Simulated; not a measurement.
# O6La2MoPb2LuGe2, RPBE: a self-consistent calculation at fixed positions

Program: an electronic-structure code (development build), plane waves with its own PAW datasets. The cell is a stack of two films. It was generated, and needn't be a real material.

## Input

Lengths are in Å, energies in eV and positions fractional. Keys for the starting density, mixing and convergence are left out.

```yaml
crystal:
  lattice:
    - [8.784627, 0.084887, 0.039231]
    - [1.173474, 4.199171, -0.096241]
    - [0.036009, -0.189636, 7.882804]
  atoms:
    - { symbol: O, position: [0.891605, 0.604091, 0.145702] }
    - { symbol: O, position: [0.111077, 0.996556, 0.088499] }
    - { symbol: O, position: [0.951549, 0.072954, 0.376845] }
    - { symbol: O, position: [0.177444, 0.465429, 0.318187] }
    - { symbol: O, position: [0.501341, 0.050757, 0.115492] }
    - { symbol: O, position: [0.564914, 0.519478, 0.351673] }
    - { symbol: La, position: [0.644785, 0.478706, 0.081248] }
    - { symbol: La, position: [0.419302, 0.090506, 0.384694] }
    - { symbol: Mo, position: [0.031799, 0.784406, 0.231032] }
    - { symbol: Pb, position: [0.025181, 0.003756, 0.866736] }
    - { symbol: Pb, position: [0.885008, 0.58166, 0.571919] }
    - { symbol: Lu, position: [0.448905, 0.807512, 0.721658] }
    - { symbol: Ge, position: [0.723232, 0.168388, 0.67762] }
    - { symbol: Ge, position: [0.1842, 0.432418, 0.760935] }
kpoints:
  mp_grid: { grid: [2, 4, 3], shift: [0.5, 0.5, 0.0] }
magnetization:
  spin_polarized: false
scf:
  occupations: { method: fermi_dirac }
  lower_state_search: "off"
hamiltonian:
  pseudopotentials: { kind: paw }
  xc: rpbe
basis:
  ecutwfc: 420
```

## Result

- Free energy: -68089.5031 eV per cell, -4863.5359 eV per atom (its zero depends on the PAW datasets)
- Energy extrapolated to zero smearing: -68089.4115 eV per cell
- Valence electrons: 153
- k-points at the start of the run: 12
- Spin: not polarised

Electrons near each atom are the smooth valence density's integral over a sphere (radii in Å: O 0.95, La 1.40, Mo 1.40, Pb 1.40, Lu 1.40, Ge 1.40). The spheres may overlap, only waves up to 11 Å⁻¹ are summed, and the values aren't ionic charges.

| Atom | Electrons |
|---|---|
| O 1 | 5.78 |
| O 2 | 5.92 |
| O 3 | 5.84 |
| O 4 | 5.76 |
| O 5 | 5.62 |
| O 6 | 5.62 |
| La 7 | 8.27 |
| La 8 | 8.35 |
| Mo 9 | 14.96 |
| Pb 10 | 12.44 |
| Pb 11 | 12.08 |
| Lu 12 | 22.77 |
| Ge 13 | 12.91 |
| Ge 14 | 12.93 |

Long-wave Fourier components of the smooth valence density, as its integral over the cell times exp(-iG·r), in electrons:

| h k l | d, Å | Re | Im |
|---|---|---|---|
| 1 0 0 | 8.436 | 7.15 | -0.93 |
| 0 0 1 | 7.876 | -6.52 | 14.2 |
| 1 0 1 | 5.821 | 10.1 | -19.3 |
| 1 0 -1 | 5.695 | 4.54 | 6.86 |
| 1 1 0 | 4.250 | 1.87 | -5.04 |
| 2 0 0 | 4.218 | 31.1 | -3.22 |
| 0 1 0 | 4.184 | 5.00 | 12.7 |
| 0 0 2 | 3.938 | -40.0 | -14.3 |
| 1 1 -1 | 3.801 | -4.55 | -2.99 |
| 0 1 -1 | 3.771 | 8.72 | -3.72 |
| 2 0 1 | 3.753 | -3.26 | -30.9 |
| 2 0 -1 | 3.685 | 13.3 | -7.04 |
| 1 1 1 | 3.682 | 23.6 | -1.50 |
| 0 1 1 | 3.623 | 7.68 | 6.70 |

This state isn't known to be the ground state.
